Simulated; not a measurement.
# Ru2O6Bi2, r2SCAN: a self-consistent calculation at fixed positions

Program: an electronic-structure code (development build), plane waves with its own PAW datasets. The cell is a known structure type with other elements put in, at an estimated volume. It was generated, and needn't be a real material.

## Input

Lengths are in Å, energies in eV and positions fractional. Keys for the starting density, mixing and convergence are left out.

```yaml
crystal:
  lattice:
    - [4.22503632, 0.0, 0.0]
    - [0.0, 4.22503632, 0.0]
    - [0.0, 0.0, 8.45007264]
  atoms:
    - { symbol: Ru, position: [0.0, 0.0, 0.0], spin: 2.0 }
    - { symbol: Ru, position: [0.0, 0.0, 0.5], spin: 2.0 }
    - { symbol: O, position: [0.5, 0.0, 0.0] }
    - { symbol: O, position: [0.5, 0.0, 0.5] }
    - { symbol: O, position: [0.0, 0.5, 0.0] }
    - { symbol: O, position: [0.0, 0.5, 0.5] }
    - { symbol: O, position: [0.0, 0.0, 0.25] }
    - { symbol: O, position: [0.0, 0.0, 0.75] }
    - { symbol: Bi, position: [0.5, 0.5, 0.25] }
    - { symbol: Bi, position: [0.5, 0.5, 0.75] }
kpoints:
  mp_grid: { grid: [4, 4, 2], shift: [0.0, 0.0, 0.0] }
magnetization:
  spin_polarized: true
scf:
  occupations: { method: fermi_dirac }
hamiltonian:
  pseudopotentials: { kind: paw }
  xc: r2scan
basis:
  ecutwfc: 500
```

## Result

- Free energy: -40005.0609 eV per cell, -4000.5061 eV per atom (its zero depends on the PAW datasets)
- Energy extrapolated to zero smearing: -40004.9610 eV per cell
- Valence electrons: 98
- k-points at the start of the run: 12
- Spin: collinear
- Total spin moment of the cell: about 4.5 μB

Electrons near each atom are the smooth valence density's integral over a sphere (radii in Å: Ru 1.40, O 0.95, Bi 1.40). The spheres may overlap, only waves up to 11 Å⁻¹ are summed, and the values aren't ionic charges. The spin moments are the program's own, from other spheres that don't overlap.

| Atom | Electrons | Spin moment, μB |
|---|---|---|
| Ru 1 | 14.97 | 1.54 |
| Ru 2 | 14.97 | 1.54 |
| O 3 | 5.56 | 0.09 |
| O 4 | 5.56 | 0.09 |
| O 5 | 5.56 | 0.09 |
| O 6 | 5.56 | 0.09 |
| O 7 | 5.56 | 0.09 |
| O 8 | 5.56 | 0.09 |
| Bi 9 | 12.28 | 0.01 |
| Bi 10 | 12.28 | 0.01 |

Long-wave Fourier components of the smooth valence density, as its integral over the cell times exp(-iG·r), in electrons:

| h k l | d, Å | Re | Im |
|---|---|---|---|
| 0 0 2 | 4.225 | 13.9 | 0.00 |
| 0 1 0 | 4.225 | 13.9 | 0.00 |
| 1 0 0 | 4.225 | 13.9 | 0.00 |
| 0 1 2 | 2.988 | 25.4 | 0.00 |
| 0 1 -2 | 2.988 | 25.4 | 0.00 |
| 1 0 2 | 2.988 | 25.4 | 0.00 |
| 1 0 -2 | 2.988 | 25.4 | 0.00 |
| 1 1 0 | 2.988 | 25.4 | 0.00 |
| 1 -1 0 | 2.988 | 25.4 | 0.00 |
| 1 1 2 | 2.439 | -19.5 | 0.00 |
| 1 1 -2 | 2.439 | -19.5 | 0.00 |
| 1 -1 2 | 2.439 | -19.5 | 0.00 |
| 1 -1 -2 | 2.439 | -19.5 | 0.00 |
| 0 0 4 | 2.112 | 41.6 | 0.00 |

This state isn't known to be the ground state.
